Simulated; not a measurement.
# K4Ag2Sb2, r2SCAN: a self-consistent calculation at fixed positions

Program: an electronic-structure code (development build), plane waves with its own PAW datasets. The cell is a known structure type with other elements put in, at an estimated volume, with no exact symmetry. It was generated, and needn't be a real material.

## Input

Lengths are in Å, energies in eV and positions fractional. Keys for the starting density, mixing and convergence are left out.

```yaml
crystal:
  lattice:
    - [5.28212048, 4.00549364, -0.06568067]
    - [5.50755756, -4.2893978, 0.00554681]
    - [0.03617237, 0.05395744, -6.19278263]
  atoms:
    - { symbol: K, position: [0.674754, 0.980267, 0.754267] }
    - { symbol: K, position: [0.318605, 0.020207, 0.26188] }
    - { symbol: K, position: [0.974353, 0.675128, 0.23839] }
    - { symbol: K, position: [0.025315, 0.319212, 0.742085] }
    - { symbol: Ag, position: [0.492527, 0.505933, 0.99402] }
    - { symbol: Ag, position: [0.492428, 0.499157, 0.49889] }
    - { symbol: Sb, position: [0.226949, 0.773069, 0.737048] }
    - { symbol: Sb, position: [0.75865, 0.239718, 0.253647] }
kpoints:
  mp_grid: { grid: [3, 3, 3], shift: [0.0, 0.0, 0.5] }
magnetization:
  spin_polarized: false
scf:
  occupations: { method: cold, width: 0.1948 }
  lower_state_search: "off"
hamiltonian:
  pseudopotentials: { kind: paw }
  xc: r2scan
basis:
  ecutwfc: 500
```

## Result

- Free energy: -34380.0385 eV per cell, -4297.5048 eV per atom (its zero depends on the PAW datasets)
- Energy extrapolated to zero smearing: -34380.0385 eV per cell
- Valence electrons: 104
- k-points at the start of the run: 14
- Spin: not polarised

Electrons near each atom are the smooth valence density's integral over a sphere (radii in Å: K 1.40, Ag 1.40, Sb 1.40). The spheres may overlap, only waves up to 11 Å⁻¹ are summed, and the values aren't ionic charges.

| Atom | Electrons |
|---|---|
| K 1 | 7.83 |
| K 2 | 7.83 |
| K 3 | 7.83 |
| K 4 | 7.83 |
| Ag 5 | 18.03 |
| Ag 6 | 18.10 |
| Sb 7 | 13.18 |
| Sb 8 | 13.18 |

Long-wave Fourier components of the smooth valence density, as the integral over the cell of the density times exp(-iG·r), in electrons:

| h k l | d, Å | Re | Im |
|---|---|---|---|
| 0 1 0 | 6.745 | -23.4 | 0.31 |
| 1 0 0 | 6.405 | -23.4 | -1.63 |
| 0 0 1 | 6.192 | -1.57 | 0.52 |
| 1 1 0 | 5.389 | 42.5 | 0.86 |
| 0 1 -1 | 4.577 | 12.7 | 0.12 |
| 0 1 1 | 4.546 | -13.7 | 1.49 |
| 1 0 1 | 4.499 | 13.7 | 1.75 |
| 1 0 -1 | 4.406 | -13.2 | 1.08 |
| 1 -1 0 | 4.143 | 0.52 | 0.00 |
| 1 1 1 | 4.090 | -1.21 | 0.92 |
| 1 1 -1 | 4.041 | -0.92 | 0.11 |
| 1 -1 1 | 3.472 | -16.5 | 1.41 |
| 1 -1 -1 | 3.415 | 18.2 | -0.06 |
| 0 2 0 | 3.373 | 12.2 | 0.39 |

This state isn't known to be the ground state.
